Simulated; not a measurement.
# Zn4O8Na2As2, r2SCAN: a self-consistent calculation at fixed positions

Program: an electronic-structure code (development build), plane waves with its own PAW datasets. The cell is a known structure type with other elements put in, at an estimated volume. It was generated, and needn't be a real material.

## Input

Lengths are in Å, energies in eV and positions fractional. Keys for the starting density, mixing and convergence are left out.

```yaml
crystal:
  lattice:
    - [7.038979, 0.0, 0.0]
    - [0.0, 5.237341, 0.0]
    - [-0.177986, 0.0, 5.148348]
  atoms:
    - { symbol: Zn, position: [0.504, 0.75, 0.2973] }
    - { symbol: Zn, position: [0.496, 0.25, 0.7027] }
    - { symbol: O, position: [0.1692, 0.75, 0.0401] }
    - { symbol: O, position: [0.8308, 0.25, 0.9599] }
    - { symbol: Zn, position: [0.1905, 0.25, 0.1673] }
    - { symbol: Zn, position: [0.8095, 0.75, 0.8327] }
    - { symbol: Na, position: [0.0186, 0.75, 0.3542] }
    - { symbol: Na, position: [0.9814, 0.25, 0.6458] }
    - { symbol: O, position: [0.1693, 0.53, 0.6414] }
    - { symbol: O, position: [0.8307, 0.03, 0.3586] }
    - { symbol: O, position: [0.8307, 0.47, 0.3586] }
    - { symbol: O, position: [0.1693, 0.97, 0.6414] }
    - { symbol: O, position: [0.4426, 0.75, 0.7969] }
    - { symbol: O, position: [0.5574, 0.25, 0.2031] }
    - { symbol: As, position: [0.2398, 0.75, 0.7843] }
    - { symbol: As, position: [0.7602, 0.25, 0.2157] }
kpoints:
  mp_grid: { grid: [3, 4, 4], shift: [0.5, 0.5, 0.0] }
magnetization:
  spin_polarized: false
scf:
  occupations: { method: fermi_dirac }
  lower_state_search: "off"
hamiltonian:
  pseudopotentials: { kind: paw }
  xc: r2scan
basis:
  ecutwfc: 500
```

## Result

- Free energy: -30531.8626 eV per cell, -1908.2414 eV per atom (its zero depends on the PAW datasets)
- Energy extrapolated to zero smearing: -30531.7683 eV per cell
- Valence electrons: 144
- k-points at the start of the run: 14
- Spin: not polarised

Electrons near each atom are the smooth valence density's integral over a sphere (radii in Å: Zn 1.40, O 0.95, Na 1.40, As 1.40). The spheres may overlap, only waves up to 11 Å⁻¹ are summed, and the values aren't ionic charges.

| Atom | Electrons |
|---|---|
| Zn 1 | 10.63 |
| Zn 2 | 10.63 |
| O 3 | 6.30 |
| O 4 | 6.30 |
| Zn 5 | 10.74 |
| Zn 6 | 10.74 |
| Na 7 | 9.43 |
| Na 8 | 9.43 |
| O 9 | 6.28 |
| O 10 | 6.28 |
| O 11 | 6.28 |
| O 12 | 6.28 |
| O 13 | 6.25 |
| O 14 | 6.25 |
| As 15 | 22.08 |
| As 16 | 22.08 |

Long-wave Fourier components of the smooth valence density, as its integral over the cell times exp(-iG·r), in electrons:

| h k l | d, Å | Re | Im |
|---|---|---|---|
| 1 0 0 | 7.035 | 10.6 | 0.00 |
| 0 0 1 | 5.148 | -0.19 | 0.00 |
| 1 0 -1 | 4.225 | -25.9 | 0.00 |
| 1 1 0 | 4.201 | 22.8 | 0.00 |
| 1 -1 0 | 4.201 | -22.8 | 0.00 |
| 1 0 1 | 4.088 | 17.6 | 0.00 |
| 0 1 1 | 3.671 | -18.4 | 0.00 |
| 0 1 -1 | 3.671 | 18.4 | 0.00 |
| 2 0 0 | 3.517 | -11.0 | 0.00 |
| 1 1 -1 | 3.288 | 6.70 | 0.00 |
| 1 -1 -1 | 3.288 | -6.70 | 0.00 |
| 1 1 1 | 3.223 | -1.58 | 0.00 |
| 1 -1 1 | 3.223 | 1.58 | 0.00 |
| 2 0 -1 | 2.952 | -13.3 | 0.00 |

This state isn't known to be the ground state.
